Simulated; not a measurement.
# Ho2Ir4, PBE +U: a self-consistent calculation at fixed positions

Program: an electronic-structure code (development build), plane waves with its own PAW datasets. The cell matches entry 1523599 of the Crystallography Open Database, at 1.020 times its volume per atom.

## Input

Lengths are in Å, energies in eV and positions fractional. Keys for the starting density, mixing and convergence are left out.

```yaml
crystal:
  lattice:
    - [0.0, 3.77635376, 3.77635376]
    - [3.77635376, 0.0, 3.77635376]
    - [3.77635376, 3.77635376, 0.0]
  atoms:
    - { symbol: Ho, position: [0.0, 0.0, 0.0] }
    - { symbol: Ho, position: [0.25, 0.25, 0.25] }
    - { symbol: Ir, position: [0.625, 0.625, 0.625] }
    - { symbol: Ir, position: [0.125, 0.625, 0.625] }
    - { symbol: Ir, position: [0.625, 0.625, 0.125] }
    - { symbol: Ir, position: [0.625, 0.125, 0.625] }
kpoints:
  mp_grid: { grid: [4, 4, 4], shift: [0.0, 0.0, 0.0] }
magnetization:
  spin_polarized: true
scf:
  occupations: { method: fermi_dirac, width: 0.0791 }
hamiltonian:
  pseudopotentials: { kind: paw }
  xc: pbe
  hubbard:
    projectors: all-electron-ortho-atomic
    sites: [{ species: Ho, l: f, u_eff: 4.73 }]
basis:
  ecutwfc: 420
```

## Result

- Free energy: -70383.3251 eV per cell, -11730.5542 eV per atom (its zero depends on the PAW datasets)
- Energy extrapolated to zero smearing: -70383.2801 eV per cell
- Valence electrons: 110
- k-points at the start of the run: 36 (the crystal's symmetry wasn't imposed)
- Spin: collinear
- Total spin moment of the cell: about 8.0 μB

Electrons near each atom are the smooth valence density's integral over a sphere (radii in Å: Ho 1.40, Ir 1.40). The spheres may overlap, only waves up to 11 Å⁻¹ are summed, and the values aren't ionic charges. The spin moments are the program's own, from other spheres that don't overlap.

| Atom | Electrons | Spin moment, μB |
|---|---|---|
| Ho 1 | 18.86 | 4.03 |
| Ho 2 | 18.86 | 4.03 |
| Ir 3 | 16.15 | -0.04 |
| Ir 4 | 16.15 | -0.04 |
| Ir 5 | 16.15 | -0.04 |
| Ir 6 | 16.15 | -0.04 |

Long-wave Fourier components of the smooth valence density, as its integral over the cell times exp(-iG·r), in electrons:

| h k l | d, Å | Re | Im |
|---|---|---|---|
| 0 0 1 | 4.361 | -1.98 | 1.97 |
| 0 1 0 | 4.361 | -1.98 | 1.98 |
| 1 0 0 | 4.361 | -1.97 | 1.98 |
| 1 1 1 | 4.361 | -1.98 | -1.97 |
| 0 1 -1 | 2.670 | 24.4 | 0.00 |
| 1 0 -1 | 2.670 | 24.4 | 0.00 |
| 1 1 2 | 2.670 | 24.4 | 0.00 |
| 1 2 1 | 2.670 | 24.4 | 0.00 |
| 1 -1 0 | 2.670 | 24.4 | 0.00 |
| 2 1 1 | 2.670 | 24.4 | 0.00 |
| 0 1 2 | 2.277 | 20.7 | 20.7 |
| 0 2 1 | 2.277 | 20.7 | 20.7 |
| 1 0 2 | 2.277 | 20.7 | 20.7 |
| 1 1 -1 | 2.277 | 20.7 | -20.7 |

This state isn't known to be the ground state. An open f shell has many self-consistent states, and a run often ends in a higher one.
